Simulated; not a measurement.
# Se4Cu2Al2, a composed functional: a self-consistent calculation at fixed positions

Program: an electronic-structure code (development build), plane waves with its own PAW datasets. The cell is strained, with displaced atoms. It was generated, and needn't be a real material.

## Input

Lengths are in Å, energies in eV and positions fractional. Keys for the starting density, mixing and convergence are left out.

```yaml
crystal:
  lattice:
    - [0.043244, 5.744736, -0.018772]
    - [5.893641, 0.043244, -0.026843]
    - [2.99454, 2.912241, -5.692742]
  atoms:
    - { symbol: Se, position: [0.356811, 0.37619, 0.747104] }
    - { symbol: Se, position: [0.596376, 0.134041, 0.247668] }
    - { symbol: Se, position: [0.880753, 0.864031, 0.745091] }
    - { symbol: Se, position: [0.14191, 0.621372, 0.284282] }
    - { symbol: Cu, position: [0.981054, 0.025515, 0.988316] }
    - { symbol: Cu, position: [0.747087, 0.229533, 0.503945] }
    - { symbol: Al, position: [0.492724, 0.490498, 0.015914] }
    - { symbol: Al, position: [0.248305, 0.748776, 0.512381] }
kpoints:
  mp_grid: { grid: [4, 4, 3], shift: [0.0, 0.0, 0.0] }
magnetization:
  spin_polarized: false
scf:
  occupations: { method: fermi_dirac }
  lower_state_search: "off"
hamiltonian:
  pseudopotentials: { kind: paw }
  xc:
    exchange: { pbe: { weight: 1.0, kappa: 0.615, mu: 0.1586 } }
    correlation: pbesol
basis:
  ecutwfc: 420
```

## Result

- Free energy: -36034.2931 eV per cell, -4504.2866 eV per atom (its zero depends on the PAW datasets)
- Energy extrapolated to zero smearing: -36034.2904 eV per cell
- Valence electrons: 108
- k-points at the start of the run: 26
- Spin: not polarised

Electrons near each atom are the smooth valence density's integral over a sphere (radii in Å: Se 1.40, Cu 1.40, Al 1.40). The spheres may overlap, only waves up to 11 Å⁻¹ are summed, and the values aren't ionic charges.

| Atom | Electrons |
|---|---|
| Se 1 | 15.10 |
| Se 2 | 15.20 |
| Se 3 | 15.14 |
| Se 4 | 15.10 |
| Cu 5 | 18.34 |
| Cu 6 | 18.33 |
| Al 7 | 2.07 |
| Al 8 | 2.31 |

Long-wave Fourier components of the smooth valence density, as the integral over the cell of the density times exp(-iG·r), in electrons:

| h k l | d, Å | Re | Im |
|---|---|---|---|
| 0 0 1 | 5.670 | -3.59 | 1.97 |
| 0 1 1 | 5.248 | 14.2 | 11.5 |
| 0 1 0 | 5.210 | 16.0 | -18.3 |
| 1 0 1 | 5.138 | 11.8 | -5.47 |
| 1 0 0 | 5.111 | 14.0 | 13.2 |
| 1 1 1 | 4.144 | -0.47 | -5.88 |
| 1 -1 0 | 4.083 | -0.27 | 5.11 |
| 1 1 2 | 3.363 | 30.5 | -41.9 |
| 1 1 0 | 3.328 | 29.5 | 47.9 |
| 1 -1 -1 | 3.316 | 34.5 | -43.9 |
| 1 -1 1 | 3.311 | 30.8 | 48.1 |
| 0 1 2 | 3.195 | 13.0 | -17.6 |
| 0 1 -1 | 3.168 | 15.0 | 8.95 |
| 1 0 2 | 3.167 | 19.9 | 24.1 |

This state isn't known to be the ground state.
